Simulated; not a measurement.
# O2Sb4Ba4Mn4, PBE +U: a self-consistent calculation at fixed positions

Program: an electronic-structure code (development build), plane waves with its own PAW datasets. The cell is strained, with displaced atoms. It was generated, and needn't be a real material.

## Input

Lengths are in Å, energies in eV and positions fractional. Keys for the starting density, mixing and convergence are left out.

```yaml
crystal:
  lattice:
    - [4.908269, 0.060341, 0.171206]
    - [-2.401877, 4.011392, 0.046437]
    - [0.728442, 0.648709, 20.21215]
  atoms:
    - { symbol: O, position: [0.384052, 0.657452, 0.742446], spin: 0.0 }
    - { symbol: O, position: [0.659016, 0.300172, 0.251164], spin: 0.0 }
    - { symbol: Sb, position: [0.333632, 0.656751, 0.391985], spin: 0.0 }
    - { symbol: Sb, position: [0.693963, 0.33246, 0.891838], spin: 0.0 }
    - { symbol: Sb, position: [0.301953, 0.641692, 0.120214], spin: 0.0 }
    - { symbol: Sb, position: [0.699903, 0.411704, 0.623639], spin: 0.0 }
    - { symbol: Ba, position: [0.013661, 0.074036, 0.243006], spin: 0.0 }
    - { symbol: Ba, position: [0.031529, 0.065038, 0.74507], spin: 0.0 }
    - { symbol: Ba, position: [0.913063, 0.938683, 0.005082], spin: 0.0 }
    - { symbol: Ba, position: [0.937127, 0.00015, 0.484172], spin: 0.0 }
    - { symbol: Mn, position: [0.314223, 0.716133, 0.646165], spin: 4.5 }
    - { symbol: Mn, position: [0.598354, 0.29706, 0.154769], spin: 4.5 }
    - { symbol: Mn, position: [0.344837, 0.684234, 0.844017], spin: -4.5 }
    - { symbol: Mn, position: [0.683768, 0.287838, 0.349573], spin: -4.5 }
kpoints:
  mp_grid: { grid: [4, 5, 1], shift: [0.0, 0.5, 0.0] }
magnetization:
  spin_polarized: true
scf:
  occupations: { method: gaussian, width: 0.1551 }
  lower_state_search: "off"
hamiltonian:
  pseudopotentials: { kind: paw }
  xc: pbe
  hubbard:
    projectors: all-electron-ortho-atomic
    sites:
      - { species: Mn, l: d, u_eff: 3.93 }
      - { species: O, l: p, u_eff: 2.83 }
basis:
  ecutwfc: 420
```

## Result

- Free energy: -66467.8036 eV per cell, -4747.7003 eV per atom (its zero depends on the PAW datasets)
- Energy extrapolated to zero smearing: -66467.7987 eV per cell
- Valence electrons: 172
- k-points at the start of the run: 11
- Spin: collinear
- Total spin moment of the cell: about 0.0 μB

Electrons near each atom are the smooth valence density's integral over a sphere (radii in Å: O 0.95, Sb 1.40, Ba 1.40, Mn 1.40). The spheres may overlap, only waves up to 11 Å⁻¹ are summed, and the values aren't ionic charges. The spin moments are the program's own, from other spheres that don't overlap.

| Atom | Electrons | Spin moment, μB |
|---|---|---|
| O 1 | 5.71 | 0.01 |
| O 2 | 5.73 | 0.01 |
| Sb 3 | 13.28 | 0.03 |
| Sb 4 | 13.20 | 0.04 |
| Sb 5 | 13.28 | -0.02 |
| Sb 6 | 13.23 | -0.04 |
| Ba 7 | 7.45 | 0.01 |
| Ba 8 | 7.43 | 0.00 |
| Ba 9 | 7.35 | 0.00 |
| Ba 10 | 7.38 | 0.00 |
| Mn 11 | 14.03 | 3.92 |
| Mn 12 | 14.09 | 3.86 |
| Mn 13 | 13.90 | -3.99 |
| Mn 14 | 14.04 | -3.89 |

Long-wave Fourier components of the smooth valence density, as its integral over the cell times exp(-iG·r), in electrons:

| h k l | d, Å | Re | Im |
|---|---|---|---|
| 0 0 1 | 20.144 | -1.03 | -1.17 |
| 0 0 2 | 10.072 | -23.8 | -1.55 |
| 0 0 3 | 6.715 | 0.55 | -2.79 |
| 0 0 4 | 5.036 | -50.3 | 11.3 |
| 1 0 0 | 4.228 | -29.2 | 2.20 |
| 1 0 1 | 4.218 | 10.6 | 1.97 |
| 1 -1 0 | 4.147 | -33.9 | 5.73 |
| 1 -1 1 | 4.083 | -9.59 | -1.06 |
| 1 0 -1 | 4.062 | -15.5 | -2.11 |
| 1 -1 -1 | 4.041 | 13.8 | -2.63 |
| 1 0 2 | 4.035 | 5.27 | 6.47 |
| 0 1 0 | 4.035 | -26.3 | -1.14 |
| 0 0 5 | 4.029 | 3.98 | -4.13 |
| 0 1 1 | 4.005 | -24.2 | -7.16 |

This state isn't known to be the ground state.
